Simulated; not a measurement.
# Nb2Se2C, a composed functional: a self-consistent calculation at fixed positions

Program: an electronic-structure code (development build), plane waves with its own PAW datasets. The cell is a known structure type with other elements put in, then strained and with its atoms displaced. It was generated, and needn't be a real material.

## Input

Lengths are in Å, energies in eV and positions fractional. Keys for the starting density, mixing and convergence are left out.

```yaml
crystal:
  lattice:
    - [1.677726, 2.94013, 0.005778]
    - [-1.667946, 2.934483, 0.024876]
    - [-0.052773, -1.912319, 8.922651]
  atoms:
    - { symbol: Nb, position: [0.346434, 0.363535, 0.118805] }
    - { symbol: Nb, position: [0.613801, 0.627867, 0.875249] }
    - { symbol: Se, position: [0.244834, 0.219831, 0.689377] }
    - { symbol: Se, position: [0.77877, 0.746092, 0.316836] }
    - { symbol: C, position: [0.987475, 0.006406, 0.984636] }
kpoints:
  mp_grid: { grid: [6, 6, 2], shift: [0.0, 0.5, 0.5] }
magnetization:
  spin_polarized: false
scf:
  occupations: { method: fermi_dirac, width: 0.0435 }
  lower_state_search: "off"
hamiltonian:
  pseudopotentials: { kind: paw }
  xc: { exchange: r2scan, correlation: pbe }
basis:
  ecutwfc: 500
```

## Result

- Free energy: -20337.5584 eV per cell, -4067.5117 eV per atom (its zero depends on the PAW datasets)
- Energy extrapolated to zero smearing: -20337.5547 eV per cell
- Valence electrons: 62
- k-points at the start of the run: 36
- Spin: not polarised

Electrons near each atom are the smooth valence density's integral over a sphere (radii in Å: Nb 1.40, Se 1.40, C 1.06). The spheres may overlap, only waves up to 11 Å⁻¹ are summed, and the values aren't ionic charges.

| Atom | Electrons |
|---|---|
| Nb 1 | 11.50 |
| Nb 2 | 11.74 |
| Se 3 | 15.24 |
| Se 4 | 15.13 |
| C 5 | 4.06 |

Long-wave Fourier components of the smooth valence density, as its integral over the cell times exp(-iG·r), in electrons:

| h k l | d, Å | Re | Im |
|---|---|---|---|
| 0 0 1 | 8.932 | 9.03 | 0.92 |
| 0 0 2 | 4.466 | -14.5 | 1.36 |
| 0 0 3 | 2.977 | 13.6 | -0.97 |
| 1 1 -1 | 2.916 | -3.05 | -1.25 |
| 1 0 0 | 2.893 | -4.00 | -1.06 |
| 0 1 0 | 2.891 | -4.67 | -0.14 |
| 1 1 0 | 2.875 | -19.8 | -0.82 |
| 1 0 -1 | 2.848 | -17.4 | 1.15 |
| 0 1 -1 | 2.828 | -17.2 | -2.80 |
| 1 1 -2 | 2.680 | 6.92 | -0.53 |
| 0 1 1 | 2.678 | 8.21 | 1.16 |
| 1 0 1 | 2.666 | 8.05 | -2.94 |
| 1 1 1 | 2.587 | 19.7 | 1.58 |
| 1 0 -2 | 2.563 | 22.3 | 0.08 |

This state isn't known to be the ground state.
